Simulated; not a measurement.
# La2Ni4, PBEsol: a self-consistent calculation at fixed positions

Program: an electronic-structure code (development build), plane waves with its own PAW datasets. The cell is a known structure type with other elements put in, at an estimated volume. It was generated, and needn't be a real material.

## Input

Lengths are in Å, energies in eV and positions fractional. Keys for the starting density, mixing and convergence are left out.

```yaml
crystal:
  lattice:
    - [0.0, 3.697315, 3.697315]
    - [3.697315, 0.0, 3.697315]
    - [3.697315, 3.697315, 0.0]
  atoms:
    - { symbol: La, position: [0.0, 0.0, 0.0] }
    - { symbol: La, position: [0.25, 0.25, 0.25] }
    - { symbol: Ni, position: [0.625, 0.625, 0.625] }
    - { symbol: Ni, position: [0.125, 0.625, 0.625] }
    - { symbol: Ni, position: [0.625, 0.625, 0.125] }
    - { symbol: Ni, position: [0.625, 0.125, 0.625] }
kpoints:
  mp_grid: { grid: [4, 4, 4], shift: [0.0, 0.0, 0.0] }
magnetization:
  spin_polarized: false
scf:
  occupations: { method: fermi_dirac, width: 0.0685 }
  lower_state_search: "off"
hamiltonian:
  pseudopotentials: { kind: paw }
  xc: pbesol
basis:
  ecutwfc: 420
```

## Result

- Free energy: -35544.2948 eV per cell, -5924.0491 eV per atom (its zero depends on the PAW datasets)
- Energy extrapolated to zero smearing: -35544.2705 eV per cell
- Valence electrons: 94
- k-points at the start of the run: 8
- Spin: not polarised

Electrons near each atom are the smooth valence density's integral over a sphere (radii in Å: La 1.40, Ni 1.38). The spheres may overlap, only waves up to 11 Å⁻¹ are summed, and the values aren't ionic charges.

| Atom | Electrons |
|---|---|
| La 1 | 8.45 |
| La 2 | 8.45 |
| Ni 3 | 17.61 |
| Ni 4 | 17.61 |
| Ni 5 | 17.61 |
| Ni 6 | 17.61 |

Long-wave Fourier components of the smooth valence density, as its integral over the cell times exp(-iG·r), in electrons:

| h k l | d, Å | Re | Im |
|---|---|---|---|
| 0 0 1 | 4.269 | -15.6 | 15.6 |
| 0 1 0 | 4.269 | -15.6 | 15.6 |
| 1 0 0 | 4.269 | -15.6 | 15.6 |
| 1 1 1 | 4.269 | -15.6 | -15.6 |
| 0 1 -1 | 2.614 | 6.05 | 0.00 |
| 1 0 -1 | 2.614 | 6.05 | 0.00 |
| 1 1 2 | 2.614 | 6.05 | 0.00 |
| 1 2 1 | 2.614 | 6.05 | 0.00 |
| 1 -1 0 | 2.614 | 6.05 | 0.00 |
| 2 1 1 | 2.614 | 6.05 | 0.00 |
| 0 1 2 | 2.230 | 18.1 | 18.1 |
| 0 2 1 | 2.230 | 18.1 | 18.1 |
| 1 0 2 | 2.230 | 18.1 | 18.1 |
| 1 1 -1 | 2.230 | 18.1 | -18.1 |

This state isn't known to be the ground state.
